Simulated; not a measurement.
# H2Cl2, PBE: a self-consistent calculation at fixed positions

Program: an electronic-structure code (development build), plane waves with its own PAW datasets. The cell is strained, with displaced atoms. It was generated, and needn't be a real material.

## Input

Lengths are in Å, energies in eV and positions fractional. Keys for the starting density, mixing and convergence are left out.

```yaml
crystal:
  lattice:
    - [-2.666696, 5.394535, 2.68254]
    - [2.704018, 0.011786, 2.696291]
    - [2.720869, 2.726887, -0.005066]
  atoms:
    - { symbol: H, position: [0.020165, 0.009844, 0.977825] }
    - { symbol: H, position: [0.495009, 0.504987, 0.031069] }
    - { symbol: Cl, position: [0.255704, 0.727072, 0.529061] }
    - { symbol: Cl, position: [0.744202, 0.26237, 0.525937] }
kpoints:
  mp_grid: { grid: [3, 6, 6], shift: [0.0, 0.5, 0.5] }
magnetization:
  spin_polarized: false
scf:
  occupations: { method: gaussian, width: 0.0222 }
  lower_state_search: "off"
hamiltonian:
  pseudopotentials: { kind: paw }
  xc: pbe
basis:
  ecutwfc: 420
```

## Result

- Free energy: -2186.2799 eV per cell, -546.5700 eV per atom (its zero depends on the PAW datasets)
- Energy extrapolated to zero smearing: -2186.2799 eV per cell
- Valence electrons: 16
- k-points at the start of the run: 54
- Spin: not polarised

Electrons near each atom are the smooth valence density's integral over a sphere (radii in Å: H 0.66, Cl 1.28). The spheres may overlap, only waves up to 11 Å⁻¹ are summed, and the values aren't ionic charges.

| Atom | Electrons |
|---|---|
| H 1 | 0.30 |
| H 2 | 0.30 |
| Cl 3 | 5.94 |
| Cl 4 | 5.94 |

Long-wave Fourier components of the smooth valence density, as its integral over the cell times exp(-iG·r), in electrons:

| h k l | d, Å | Re | Im |
|---|---|---|---|
| 1 0 0 | 6.203 | -0.44 | -0.09 |
| 1 0 1 | 3.280 | 0.35 | 0.01 |
| 0 1 1 | 3.271 | 0.78 | 0.03 |
| 0 1 0 | 3.254 | -0.86 | -0.05 |
| 0 0 1 | 3.138 | -6.33 | 1.26 |
| 1 1 1 | 3.130 | -6.33 | 0.90 |
| 1 -1 0 | 3.112 | -6.27 | 0.24 |
| 2 0 0 | 3.102 | -6.32 | -0.11 |
| 2 0 1 | 2.709 | 6.40 | -1.07 |
| 1 -1 -1 | 2.703 | 6.37 | 0.80 |
| 1 1 0 | 2.695 | 6.44 | 0.11 |
| 1 0 -1 | 2.483 | 0.11 | -0.14 |
| 2 1 1 | 2.480 | -0.15 | 0.01 |
| 2 -1 0 | 2.469 | 0.89 | -0.12 |

This state isn't known to be the ground state.
